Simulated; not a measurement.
# I2Li2O4H8, BLYP: a self-consistent calculation at fixed positions

Program: an electronic-structure code (development build), plane waves with its own PAW datasets. The cell is a slab in vacuum. It was generated, and needn't be a real material.

## Input

Lengths are in Å, energies in eV and positions fractional. Keys for the starting density, mixing and convergence are left out.

```yaml
crystal:
  lattice:
    - [7.136184, 0.0, 0.0]
    - [0.913474, 5.48848, 0.0]
    - [0.0, 0.0, 22.17793727]
  atoms:
    - { symbol: I, position: [0.592427, 0.612936, 0.60125114] }
    - { symbol: I, position: [0.036889, 0.001162, 0.53278654] }
    - { symbol: Li, position: [0.547341, 0.362894, 0.4144316] }
    - { symbol: Li, position: [0.661977, 0.851873, 0.46373496] }
    - { symbol: O, position: [0.499253, 0.172612, 0.4918787] }
    - { symbol: O, position: [0.715626, 0.036782, 0.38510608] }
    - { symbol: O, position: [0.405017, 0.704155, 0.43396589] }
    - { symbol: O, position: [0.809478, 0.505927, 0.44213962] }
    - { symbol: H, position: [0.360895, 0.169115, 0.49274711] }
    - { symbol: H, position: [0.854291, 0.041491, 0.38326378] }
    - { symbol: H, position: [0.522722, 0.303981, 0.51991696] }
    - { symbol: H, position: [0.103158, 0.312799, 0.61673622] }
    - { symbol: H, position: [0.330227, 0.727567, 0.47163751] }
    - { symbol: H, position: [0.881243, 0.488497, 0.4042866] }
    - { symbol: H, position: [0.317016, 0.778077, 0.40339348] }
    - { symbol: H, position: [0.901207, 0.437171, 0.47346896] }
kpoints:
  mp_grid: { grid: [3, 4, 1], shift: [0.0, 0.5, 0.0] }
magnetization:
  spin_polarized: false
scf:
  occupations: { method: fermi_dirac }
  lower_state_search: "off"
hamiltonian:
  pseudopotentials: { kind: paw }
  xc: blyp
efield:
  axis: 3
  dipole_correction: true
  amplitude: -0.196
basis:
  ecutwfc: 420
```

## Result

- Free energy: -17878.2332 eV per cell, -1117.3896 eV per atom (its zero depends on the PAW datasets)
- Energy extrapolated to zero smearing: -17878.1563 eV per cell
- Valence electrons: 72
- k-points at the start of the run: 6
- Spin: not polarised

Electrons near each atom are the smooth valence density's integral over a sphere (radii in Å: I 1.40, Li 1.40, O 0.95, H 0.66). The spheres may overlap, only waves up to 11 Å⁻¹ are summed, and the values aren't ionic charges.

| Atom | Electrons |
|---|---|
| I 1 | 15.01 |
| I 2 | 14.99 |
| Li 3 | 2.93 |
| Li 4 | 2.93 |
| O 5 | 5.97 |
| O 6 | 5.73 |
| O 7 | 5.98 |
| O 8 | 5.97 |
| H 9 | 0.99 |
| H 10 | 1.00 |
| H 11 | 0.98 |
| H 12 | 0.41 |
| H 13 | 0.99 |
| H 14 | 1.01 |
| H 15 | 1.04 |
| H 16 | 0.99 |

Long-wave Fourier components of the smooth valence density, as its integral over the cell times exp(-iG·r), in electrons:

| h k l | d, Å | Re | Im |
|---|---|---|---|
| 0 0 1 | 22.178 | -63.8 | 1.25 |
| 0 0 2 | 11.089 | 42.9 | -1.61 |
| 0 0 3 | 7.393 | -17.9 | 0.78 |
| 1 0 0 | 7.039 | -11.2 | 15.2 |
| 1 0 1 | 6.710 | 10.1 | -12.6 |
| 1 0 -1 | 6.710 | 6.47 | -11.0 |
| 1 0 2 | 5.943 | -4.01 | 2.99 |
| 1 0 -2 | 5.943 | 1.97 | 3.45 |
| 0 0 4 | 5.545 | -1.93 | 0.75 |
| 0 1 0 | 5.489 | 3.67 | 7.44 |
| 0 1 1 | 5.328 | -8.64 | -10.4 |
| 0 1 -1 | 5.328 | -0.69 | -1.10 |
| 1 0 3 | 5.098 | -3.81 | 10.0 |
| 1 0 -3 | 5.098 | -10.5 | 2.36 |

This state isn't known to be the ground state.
